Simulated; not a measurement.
# Si2S2Co2, a composed functional: a self-consistent calculation at fixed positions

Program: an electronic-structure code (development build), plane waves with its own PAW datasets. The cell is a known structure type with other elements put in, at an estimated volume. It was generated, and needn't be a real material.

## Input

Lengths are in Å, energies in eV and positions fractional. Keys for the starting density, mixing and convergence are left out.

```yaml
crystal:
  lattice:
    - [3.394344, 0.0, 0.0]
    - [0.0, 3.394344, 0.0]
    - [0.0, 0.0, 7.716157]
  atoms:
    - { symbol: Si, position: [0.0, 0.0, 0.0] }
    - { symbol: Si, position: [0.5, 0.5, 0.0] }
    - { symbol: S, position: [0.0, 0.5, 0.622] }
    - { symbol: S, position: [0.5, 0.0, 0.378] }
    - { symbol: Co, position: [0.0, 0.5, 0.271], spin: 3.0 }
    - { symbol: Co, position: [0.5, 0.0, 0.729], spin: 3.0 }
kpoints:
  mp_grid: { grid: [5, 5, 3], shift: [0, 0, 0] }
magnetization:
  spin_polarized: true
scf:
  occupations: { method: fermi_dirac }
hamiltonian:
  pseudopotentials: { kind: paw }
  xc:
    exchange: pbe
    correlation: pbe
    exx: { coeff: 0.188, omega: 0.208 }
basis:
  ecutwfc: 420
```

## Result

- Free energy: -13324.9872 eV per cell, -2220.8312 eV per atom (its zero depends on the PAW datasets)
- Energy extrapolated to zero smearing: -13324.9603 eV per cell
- Valence electrons: 54
- k-points at the start of the run: 12
- Spin: collinear
- Total spin moment of the cell: about 4.1 μB

Electrons near each atom are the smooth valence density's integral over a sphere (radii in Å: Si 1.40, S 1.32, Co 1.39). The spheres may overlap, only waves up to 11 Å⁻¹ are summed, and the values aren't ionic charges. The spin moments are the program's own, from other spheres that don't overlap.

| Atom | Electrons | Spin moment, μB |
|---|---|---|
| Si 1 | 3.67 | 0.01 |
| Si 2 | 3.67 | 0.01 |
| S 3 | 5.26 | -0.13 |
| S 4 | 5.28 | -0.08 |
| Co 5 | 16.29 | 2.21 |
| Co 6 | 16.33 | 2.13 |

Long-wave Fourier components of the smooth valence density, as its integral over the cell times exp(-iG·r), in electrons:

| h k l | d, Å | Re | Im |
|---|---|---|---|
| 0 0 1 | 7.716 | -5.30 | 0.01 |
| 0 0 2 | 3.858 | -23.0 | -0.02 |
| 0 1 1 | 3.107 | -0.02 | 21.4 |
| 0 1 -1 | 3.107 | -0.02 | -21.4 |
| 1 0 1 | 3.107 | 0.02 | -21.4 |
| 1 0 -1 | 3.107 | 0.02 | 21.4 |
| 0 0 3 | 2.572 | 12.6 | -0.09 |
| 0 1 2 | 2.548 | -0.03 | -2.18 |
| 0 1 -2 | 2.548 | -0.03 | 2.18 |
| 1 0 2 | 2.548 | 0.03 | 2.18 |
| 1 0 -2 | 2.548 | 0.03 | -2.18 |
| 1 1 0 | 2.400 | -24.3 | 0.00 |
| 1 -1 0 | 2.400 | -24.3 | 0.00 |
| 1 1 1 | 2.292 | 5.22 | 0.00 |

This state isn't known to be the ground state.
